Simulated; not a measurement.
# S2Ni2, a composed functional: a self-consistent calculation at fixed positions

Program: an electronic-structure code (development build), plane waves with its own PAW datasets. The cell is a crystal's, with a point defect. It was generated, and needn't be a real material.

## Input

Lengths are in Å, energies in eV and positions fractional. Keys for the starting density, mixing and convergence are left out.

```yaml
crystal:
  lattice:
    - [1.663567, 2.921578, 0.022529]
    - [-1.694621, 2.939507, 0.009729]
    - [0.018641, 0.027122, 4.921265]
  atoms:
    - { symbol: S, position: [0.952481, 0.976467, 0.009055] }
    - { symbol: Ni, position: [0.073668, 0.954103, 0.505569] }
    - { symbol: Ni, position: [0.268717, 0.423347, 0.204596] }
    - { symbol: S, position: [0.609972, 0.7782, 0.705117] }
kpoints:
  mp_grid: { grid: [6, 6, 4], shift: [0.5, 0.0, 0.0] }
magnetization:
  spin_polarized: false
scf:
  occupations: { method: fermi_dirac, width: 0.0142 }
  lower_state_search: "off"
hamiltonian:
  pseudopotentials: { kind: paw }
  xc:
    exchange: { pbe: { weight: 1.0, kappa: 1.059, mu: 0.1407 } }
    correlation: lyp
basis:
  ecutwfc: 420
```

## Result

- Free energy: -13390.2338 eV per cell, -3347.5585 eV per atom (its zero depends on the PAW datasets)
- Energy extrapolated to zero smearing: -13390.2327 eV per cell
- Valence electrons: 48
- k-points at the start of the run: 72
- Spin: not polarised

Electrons near each atom are the smooth valence density's integral over a sphere (radii in Å: S 1.32, Ni 1.38). The spheres may overlap, only waves up to 11 Å⁻¹ are summed, and the values aren't ionic charges.

| Atom | Electrons |
|---|---|
| S 1 | 6.09 |
| Ni 2 | 18.63 |
| Ni 3 | 18.46 |
| S 4 | 6.07 |

Long-wave Fourier components of the smooth valence density, as its integral over the cell times exp(-iG·r), in electrons:

| h k l | d, Å | Re | Im |
|---|---|---|---|
| 0 0 1 | 4.921 | -8.38 | -10.9 |
| 1 1 0 | 2.930 | 8.82 | 9.69 |
| 0 1 0 | 2.927 | 3.73 | 0.47 |
| 1 0 0 | 2.900 | 10.9 | -17.1 |
| 1 1 1 | 2.530 | 1.03 | 9.76 |
| 0 1 -1 | 2.517 | -6.05 | -16.6 |
| 0 1 1 | 2.514 | -20.5 | 5.75 |
| 1 0 1 | 2.512 | -22.0 | 2.63 |
| 1 1 -1 | 2.506 | -23.7 | 3.30 |
| 1 0 -1 | 2.485 | 3.23 | 1.94 |
| 0 0 2 | 2.461 | 2.21 | -8.68 |
| 1 1 2 | 1.895 | 18.6 | -7.49 |
| 1 0 2 | 1.888 | 5.38 | 3.89 |
| 0 1 -2 | 1.885 | 19.4 | 2.32 |

This state isn't known to be the ground state.
